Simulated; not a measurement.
# Sm2Se6Tm2, PBE: a self-consistent calculation at fixed positions

Program: an electronic-structure code (development build), plane waves with its own PAW datasets. The cell is a known structure type with other elements put in, at an estimated volume. It was generated, and needn't be a real material.

## Input

Lengths are in Å, energies in eV and positions fractional. Keys for the starting density, mixing and convergence are left out.

```yaml
crystal:
  lattice:
    - [4.04106967, 0.0, 0.0]
    - [2.02053433, -6.62337162, 0.0]
    - [0.0, 0.0, -10.01632606]
  atoms:
    - { symbol: Sm, position: [0.7494, 0.5012, 0.75], spin: 5.0 }
    - { symbol: Sm, position: [0.2506, 0.4988, 0.25], spin: 5.0 }
    - { symbol: Se, position: [0.35482, 0.29036, 0.93481] }
    - { symbol: Se, position: [0.64518, 0.70964, 0.43481] }
    - { symbol: Se, position: [0.64518, 0.70964, 0.06519] }
    - { symbol: Se, position: [0.35482, 0.29036, 0.56519] }
    - { symbol: Se, position: [0.09061, 0.81878, 0.75] }
    - { symbol: Se, position: [0.90939, 0.18122, 0.25] }
    - { symbol: Tm, position: [0.0, 0.0, 0.0], spin: 2.0 }
    - { symbol: Tm, position: [0.0, 0.0, 0.5], spin: 2.0 }
kpoints:
  mp_grid: { grid: [5, 3, 2], shift: [0.5, 0.0, 0.5] }
magnetization:
  spin_polarized: true
scf:
  occupations: { method: fermi_dirac, width: 0.0698 }
hamiltonian:
  pseudopotentials: { kind: paw }
  xc: pbe
basis:
  ecutwfc: 420
```

## Result

- Free energy: -75143.2280 eV per cell, -7514.3228 eV per atom (its zero depends on the PAW datasets)
- Energy extrapolated to zero smearing: -75142.9823 eV per cell
- Valence electrons: 174
- k-points at the start of the run: 8
- Spin: collinear
- Total spin moment of the cell: about 13.7 μB

Electrons near each atom are the smooth valence density's integral over a sphere (radii in Å: Sm 1.40, Se 1.40, Tm 1.40). The spheres may overlap, only waves up to 11 Å⁻¹ are summed, and the values aren't ionic charges. The spin moments are the program's own, from other spheres that don't overlap.

| Atom | Electrons | Spin moment, μB |
|---|---|---|
| Sm 1 | 13.60 | 5.37 |
| Sm 2 | 13.60 | 5.37 |
| Se 3 | 15.01 | -0.07 |
| Se 4 | 15.01 | -0.07 |
| Se 5 | 15.01 | -0.07 |
| Se 6 | 15.01 | -0.07 |
| Se 7 | 15.12 | -0.07 |
| Se 8 | 15.12 | -0.07 |
| Tm 9 | 20.75 | 1.57 |
| Tm 10 | 20.75 | 1.57 |

Long-wave Fourier components of the smooth valence density, as its integral over the cell times exp(-iG·r), in electrons:

| h k l | d, Å | Re | Im |
|---|---|---|---|
| 0 1 0 | 6.623 | 11.8 | 0.00 |
| 0 1 1 | 5.525 | -4.14 | 0.00 |
| 0 1 -1 | 5.525 | 4.14 | 0.00 |
| 0 0 2 | 5.008 | 24.3 | 0.00 |
| 0 1 2 | 3.995 | 38.2 | 0.00 |
| 0 1 -2 | 3.995 | 38.2 | 0.00 |
| 1 0 0 | 3.865 | 25.7 | 0.00 |
| 1 1 0 | 3.865 | 25.7 | 0.00 |
| 1 0 1 | 3.606 | 8.27 | 0.00 |
| 1 0 -1 | 3.606 | -8.27 | 0.00 |
| 1 1 1 | 3.606 | -8.27 | 0.00 |
| 1 1 -1 | 3.606 | 8.27 | 0.00 |
| 0 2 0 | 3.312 | -3.66 | 0.00 |
| 0 2 1 | 3.144 | -25.5 | 0.00 |

A later search on this cell and these settings reached a state 4.5 meV per atom lower, so the state above isn't the ground state. An open f shell has many self-consistent states, and a run often ends in a higher one.
